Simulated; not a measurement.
# Ca2Bi4, r2SCAN: a self-consistent calculation at fixed positions

Program: an electronic-structure code (development build), plane waves with its own PAW datasets. The cell is strained, with displaced atoms. It was generated, and needn't be a real material.

## Input

Lengths are in Å, energies in eV and positions fractional. Keys for the starting density, mixing and convergence are left out.

```yaml
crystal:
  lattice:
    - [4.670515, 0.056896, 0.060737]
    - [2.231877, -8.574308, -0.05987]
    - [-0.059647, -0.048772, -4.661398]
  atoms:
    - { symbol: Ca, position: [0.049154, 0.805605, 0.762607] }
    - { symbol: Ca, position: [0.973565, 0.161108, 0.238434] }
    - { symbol: Bi, position: [0.429918, 0.14968, 0.725088] }
    - { symbol: Bi, position: [0.560071, 0.873952, 0.231572] }
    - { symbol: Bi, position: [0.725129, 0.529152, 0.782419] }
    - { symbol: Bi, position: [0.16264, 0.462331, 0.240207] }
kpoints:
  mp_grid: { grid: [4, 2, 4], shift: [0.5, 0.5, 0.5] }
magnetization:
  spin_polarized: false
scf:
  occupations: { method: fermi_dirac }
  lower_state_search: "off"
hamiltonian:
  pseudopotentials: { kind: paw }
  xc: r2scan
basis:
  ecutwfc: 500
```

## Result

- Free energy: -53290.5709 eV per cell, -8881.7618 eV per atom (its zero depends on the PAW datasets)
- Energy extrapolated to zero smearing: -53290.5384 eV per cell
- Valence electrons: 80
- k-points at the start of the run: 16
- Spin: not polarised

Electrons near each atom are the smooth valence density's integral over a sphere (radii in Å: Ca 1.40, Bi 1.40). The spheres may overlap, only waves up to 11 Å⁻¹ are summed, and the values aren't ionic charges.

| Atom | Electrons |
|---|---|
| Ca 1 | 8.39 |
| Ca 2 | 8.46 |
| Bi 3 | 12.89 |
| Bi 4 | 12.91 |
| Bi 5 | 12.88 |
| Bi 6 | 12.89 |

Long-wave Fourier components of the smooth valence density, as its integral over the cell times exp(-iG·r), in electrons:

| h k l | d, Å | Re | Im |
|---|---|---|---|
| 0 1 0 | 8.600 | -1.18 | -1.21 |
| 0 0 1 | 4.660 | 3.63 | -0.32 |
| 1 0 0 | 4.533 | -2.03 | -0.16 |
| 1 1 0 | 4.479 | -18.5 | -2.10 |
| 0 2 0 | 4.300 | 7.49 | -0.30 |
| 0 1 1 | 4.132 | -3.25 | 0.06 |
| 0 1 -1 | 4.062 | -1.39 | 4.91 |
| 1 -1 0 | 3.663 | -2.48 | -0.93 |
| 1 2 0 | 3.579 | 0.08 | 4.04 |
| 1 0 -1 | 3.299 | 7.52 | 8.02 |
| 1 1 -1 | 3.260 | 2.55 | -8.26 |
| 1 0 1 | 3.201 | -5.02 | -3.61 |
| 1 1 1 | 3.199 | -1.67 | 3.52 |
| 0 2 1 | 3.193 | 16.1 | -2.34 |

This state isn't known to be the ground state.
